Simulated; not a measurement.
# Rb2Ag2Br4, a composed functional: a self-consistent calculation at fixed positions

Program: an electronic-structure code (development build), plane waves with its own PAW datasets. The cell is a known structure type with other elements put in, then strained and with its atoms displaced. It was generated, and needn't be a real material.

## Input

Lengths are in Å, energies in eV and positions fractional. Keys for the starting density, mixing and convergence are left out.

```yaml
crystal:
  lattice:
    - [0.091642, 4.414449, -0.021037]
    - [9.999588, -2.007989, -0.121047]
    - [0.078658, 0.027343, -5.947786]
  atoms:
    - { symbol: Rb, position: [0.620663, 0.158138, 0.736666] }
    - { symbol: Rb, position: [0.434755, 0.819458, 0.256963] }
    - { symbol: Ag, position: [0.220885, 0.390246, 0.240799] }
    - { symbol: Ag, position: [0.787955, 0.608372, 0.765936] }
    - { symbol: Br, position: [0.967387, 0.846455, 0.757838] }
    - { symbol: Br, position: [0.029523, 0.128819, 0.234961] }
    - { symbol: Br, position: [0.265016, 0.426691, 0.747763] }
    - { symbol: Br, position: [0.792175, 0.576133, 0.199246] }
kpoints:
  mp_grid: { grid: [4, 2, 3], shift: [0.5, 0.0, 0.5] }
magnetization:
  spin_polarized: false
scf:
  occupations: { method: fermi_dirac }
  lower_state_search: "off"
hamiltonian:
  pseudopotentials: { kind: paw }
  xc: { exchange: { rpw86: 0.86, rpbe: 0.14 }, correlation: vwn5 }
basis:
  ecutwfc: 420
```

## Result

- Free energy: -33479.7153 eV per cell, -4184.9644 eV per atom (its zero depends on the PAW datasets)
- Energy extrapolated to zero smearing: -33479.7153 eV per cell
- Valence electrons: 84
- k-points at the start of the run: 12
- Spin: not polarised

Electrons near each atom are the smooth valence density's integral over a sphere (radii in Å: Rb 1.40, Ag 1.40, Br 1.40). The spheres may overlap, only waves up to 11 Å⁻¹ are summed, and the values aren't ionic charges.

| Atom | Electrons |
|---|---|
| Rb 1 | 7.44 |
| Rb 2 | 7.45 |
| Ag 3 | 17.88 |
| Ag 4 | 18.07 |
| Br 5 | 6.18 |
| Br 6 | 6.10 |
| Br 7 | 6.11 |
| Br 8 | 6.16 |

Long-wave Fourier components of the smooth valence density, as its integral over the cell times exp(-iG·r), in electrons:

| h k l | d, Å | Re | Im |
|---|---|---|---|
| 0 1 0 | 10.037 | -23.7 | 1.18 |
| 0 0 1 | 5.946 | 4.27 | 0.21 |
| 0 1 1 | 5.175 | -16.0 | 1.10 |
| 0 1 -1 | 5.058 | 9.40 | 1.42 |
| 0 2 0 | 5.018 | 3.70 | -1.34 |
| 1 0 0 | 4.346 | 6.76 | 1.48 |
| 1 -1 0 | 4.273 | 14.5 | 0.99 |
| 0 2 1 | 3.885 | 24.4 | -1.21 |
| 0 2 -1 | 3.787 | -21.5 | -2.15 |
| 1 1 0 | 3.753 | -22.2 | 1.58 |
| 1 -2 0 | 3.617 | -32.1 | 1.99 |
| 1 0 1 | 3.532 | -25.2 | 1.93 |
| 1 0 -1 | 3.485 | 28.6 | 1.07 |
| 1 -1 1 | 3.474 | 29.3 | -2.68 |

This state isn't known to be the ground state.
